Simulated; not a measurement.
# LaCuGa3, a composed functional: a self-consistent calculation at fixed positions

Program: an electronic-structure code (development build), plane waves with its own PAW datasets. The cell is a known structure type with other elements put in, at an estimated volume. It was generated, and needn't be a real material.

## Input

Lengths are in Å, energies in eV and positions fractional. Keys for the starting density, mixing and convergence are left out.

```yaml
crystal:
  lattice:
    - [0.0, 4.275752, 0.0]
    - [4.275752, 0.0, 0.0]
    - [2.137876, 2.137876, -5.251828]
  atoms:
    - { symbol: La, position: [0.1365, 0.1365, 0.727] }
    - { symbol: Cu, position: [0.5221, 0.5221, 0.9558] }
    - { symbol: Ga, position: [0.8858, 0.3858, 0.2284] }
    - { symbol: Ga, position: [0.3858, 0.8858, 0.2284] }
    - { symbol: Ga, position: [0.7504, 0.7504, 0.4992] }
kpoints:
  mp_grid: { grid: [3, 3, 2], shift: [0, 0, 0] }
magnetization:
  spin_polarized: false
scf:
  occupations: { method: fermi_dirac }
hamiltonian:
  pseudopotentials: { kind: paw }
  xc:
    exchange: pbe
    correlation: pbe
    exx: [{ coeff: 0.259, omega: 1.031 }, { coeff: 0.074 }]
basis:
  ecutwfc: 420
```

## Result

The hybrid ran on the mesh above. Its free energy and density were then corrected to a 5×5×4 mesh, by adding the change that a PBE run showed between the two meshes.

- Free energy: -24230.7515 eV per cell, -4846.1503 eV per atom (its zero depends on the PAW datasets)
- Valence electrons: 69
- k-points at the start of the run: 8
- Spin: not polarised

Electrons near each atom are the smooth valence density's integral over a sphere (radii in Å: La 1.40, Cu 1.40, Ga 1.40). The spheres may overlap, only waves up to 11 Å⁻¹ are summed, and the values aren't ionic charges.

| Atom | Electrons |
|---|---|
| La 1 | 8.19 |
| Cu 2 | 18.73 |
| Ga 3 | 12.14 |
| Ga 4 | 12.14 |
| Ga 5 | 12.32 |

Long-wave Fourier components of the smooth valence density, as its integral over the cell times exp(-iG·r), in electrons:

| h k l | d, Å | Re | Im |
|---|---|---|---|
| 0 0 1 | 5.252 | 7.29 | -10.2 |
| 0 1 0 | 3.960 | -12.2 | 8.20 |
| 0 1 1 | 3.960 | -12.2 | -8.21 |
| 1 0 0 | 3.960 | -12.2 | 8.20 |
| 1 0 1 | 3.960 | -12.2 | -8.21 |
| 1 1 1 | 3.023 | 9.44 | 0.00 |
| 1 -1 0 | 3.023 | 9.44 | 0.00 |
| 0 1 2 | 2.709 | -15.5 | 4.70 |
| 0 1 -1 | 2.709 | -15.5 | -4.70 |
| 1 0 2 | 2.709 | -15.5 | 4.70 |
| 1 0 -1 | 2.709 | -15.5 | -4.70 |
| 0 0 2 | 2.626 | 1.00 | 1.94 |
| 1 1 0 | 2.620 | 2.00 | -23.3 |
| 1 1 2 | 2.620 | 2.00 | 23.3 |

This state isn't known to be the ground state.
